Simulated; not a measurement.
# Si2Ru4Mg2Se8, r2SCAN: a self-consistent calculation at fixed positions

Program: an electronic-structure code (development build), plane waves with its own PAW datasets. The cell is a known structure type with other elements put in, at an estimated volume. It was generated, and needn't be a real material.

## Input

Lengths are in Å, energies in eV and positions fractional. Keys for the starting density, mixing and convergence are left out.

```yaml
crystal:
  lattice:
    - [7.917388, 0.0, 0.0]
    - [0.0, 6.766564, 0.0]
    - [0.0, 0.0, 6.477863]
  atoms:
    - { symbol: Si, position: [0.0, 0.3233, 0.0018] }
    - { symbol: Si, position: [0.5, 0.6767, 0.5018] }
    - { symbol: Ru, position: [0.25326, 0.17867, 0.4933], spin: 2.0 }
    - { symbol: Ru, position: [0.24674, 0.82133, 0.9933], spin: 2.0 }
    - { symbol: Ru, position: [0.74674, 0.17867, 0.4933], spin: 2.0 }
    - { symbol: Ru, position: [0.75326, 0.82133, 0.9933], spin: 2.0 }
    - { symbol: Mg, position: [0.0, 0.6538, 0.505] }
    - { symbol: Mg, position: [0.5, 0.3462, 0.005] }
    - { symbol: Se, position: [0.23096, 0.16073, 0.12308] }
    - { symbol: Se, position: [0.26904, 0.83927, 0.62308] }
    - { symbol: Se, position: [0.76904, 0.16073, 0.12308] }
    - { symbol: Se, position: [0.73096, 0.83927, 0.62308] }
    - { symbol: Se, position: [0.0, 0.30609, 0.65144] }
    - { symbol: Se, position: [0.5, 0.69391, 0.15144] }
    - { symbol: Se, position: [0.0, 0.64227, 0.1092] }
    - { symbol: Se, position: [0.5, 0.35773, 0.6092] }
kpoints:
  mp_grid: { grid: [3, 3, 3], shift: [0.0, 0.0, 0.0] }
magnetization:
  spin_polarized: true
scf:
  occupations: { method: fermi_dirac }
hamiltonian:
  pseudopotentials: { kind: paw }
  xc: r2scan
basis:
  ecutwfc: 500
```

## Result

- Free energy: -72520.4621 eV per cell, -4532.5289 eV per atom (its zero depends on the PAW datasets)
- Energy extrapolated to zero smearing: -72520.4087 eV per cell
- Valence electrons: 220
- k-points at the start of the run: 14 (the crystal's symmetry wasn't imposed)
- Spin: collinear

Electrons near each atom are the smooth valence density's integral over a sphere (radii in Å: Si 1.40, Ru 1.40, Mg 1.40, Se 1.40). The spheres may overlap, only waves up to 11 Å⁻¹ are summed, and the values aren't ionic charges. The spin moments are the program's own, from other spheres that don't overlap.

| Atom | Electrons | Spin moment, μB |
|---|---|---|
| Si 1 | 3.75 | 0.00 |
| Si 2 | 3.75 | 0.00 |
| Ru 3 | 15.21 | 1.30 |
| Ru 4 | 15.21 | -1.30 |
| Ru 5 | 15.21 | -1.30 |
| Ru 6 | 15.21 | 1.30 |
| Mg 7 | 8.99 | 0.00 |
| Mg 8 | 8.99 | 0.00 |
| Se 9 | 15.39 | 0.00 |
| Se 10 | 15.39 | 0.00 |
| Se 11 | 15.39 | 0.00 |
| Se 12 | 15.39 | 0.00 |
| Se 13 | 15.42 | 0.00 |
| Se 14 | 15.42 | 0.00 |
| Se 15 | 15.42 | 0.00 |
| Se 16 | 15.42 | 0.00 |

Long-wave Fourier components of the smooth valence density, as its integral over the cell times exp(-iG·r), in electrons:

| h k l | d, Å | Re | Im |
|---|---|---|---|
| 0 1 0 | 6.767 | 14.6 | 0.00 |
| 1 1 0 | 5.144 | 0.00 | 0.49 |
| 1 -1 0 | 5.144 | 0.00 | -0.49 |
| 1 0 1 | 5.014 | -0.96 | 0.90 |
| 1 0 -1 | 5.014 | -0.96 | -0.90 |
| 0 1 1 | 4.679 | -0.41 | 26.9 |
| 0 1 -1 | 4.679 | 0.41 | 26.9 |
| 1 1 1 | 4.028 | 2.88 | 0.41 |
| 1 1 -1 | 4.028 | 2.88 | -0.41 |
| 1 -1 1 | 4.028 | 2.88 | 0.41 |
| 1 -1 -1 | 4.028 | 2.88 | -0.41 |
| 2 0 0 | 3.959 | -26.7 | 0.00 |
| 2 1 0 | 3.417 | -75.5 | 0.00 |
| 2 -1 0 | 3.417 | -75.5 | 0.00 |

This state isn't known to be the ground state.
